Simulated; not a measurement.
# La, r2SCAN: a self-consistent calculation at fixed positions

Program: an electronic-structure code (development build), plane waves with its own PAW datasets. The system is an isolated atom, molecule or cluster in a periodic box.

## Input

Lengths are in Å, energies in eV and positions fractional. Keys for the starting density, mixing and convergence are left out.

```yaml
crystal:
  lattice:
    - [10.416668, 0.0, 0.0]
    - [0.0, 10.270835, 0.0]
    - [0.0, 0.0, 8.748169]
  atoms:
    - { symbol: La, position: [0.524756, 0.096514, 0.098023] }
kpoints:
  mp_grid: { grid: [1, 1, 1], shift: [0.0, 0.0, 0.0] }
magnetization:
  spin_polarized: false
scf:
  occupations: { method: fermi_dirac }
  lower_state_search: "off"
hamiltonian:
  pseudopotentials: { kind: paw }
  xc: r2scan
basis:
  ecutwfc: 500
```

## Result

- Free energy: -6260.1504 eV per cell, -6260.1504 eV per atom (its zero depends on the PAW datasets)
- Energy extrapolated to zero smearing: -6259.9694 eV per cell
- Valence electrons: 11
- k-points at the start of the run: 1
- Spin: not polarised

Electrons near each atom are the smooth valence density's integral over a sphere (radii in Å: La 1.40). The spheres may overlap, only waves up to 11 Å⁻¹ are summed, and the values aren't ionic charges.

| Atom | Electrons |
|---|---|
| La 1 | 8.02 |

Long-wave Fourier components of the smooth valence density, as its integral over the cell times exp(-iG·r), in electrons:

| h k l | d, Å | Re | Im |
|---|---|---|---|
| 1 0 0 | 10.417 | -9.61 | 1.51 |
| 0 1 0 | 10.271 | 7.97 | -5.53 |
| 0 0 1 | 8.748 | 7.52 | -5.32 |
| 1 1 0 | 7.314 | -6.29 | 6.00 |
| 1 -1 0 | 7.314 | -7.82 | -3.79 |
| 1 0 1 | 6.699 | -5.95 | 5.79 |
| 1 0 -1 | 6.699 | -7.44 | -3.69 |
| 0 1 1 | 6.660 | 2.83 | -7.78 |
| 0 1 -1 | 6.660 | 8.28 | 0.08 |
| 1 1 1 | 5.611 | -1.44 | 7.39 |
| 1 1 -1 | 5.611 | -7.45 | 1.10 |
| 1 -1 1 | 5.611 | -7.43 | 1.24 |
| 1 -1 -1 | 5.611 | -3.64 | -6.59 |
| 2 0 0 | 5.208 | 6.91 | -2.22 |

This state isn't known to be the ground state.
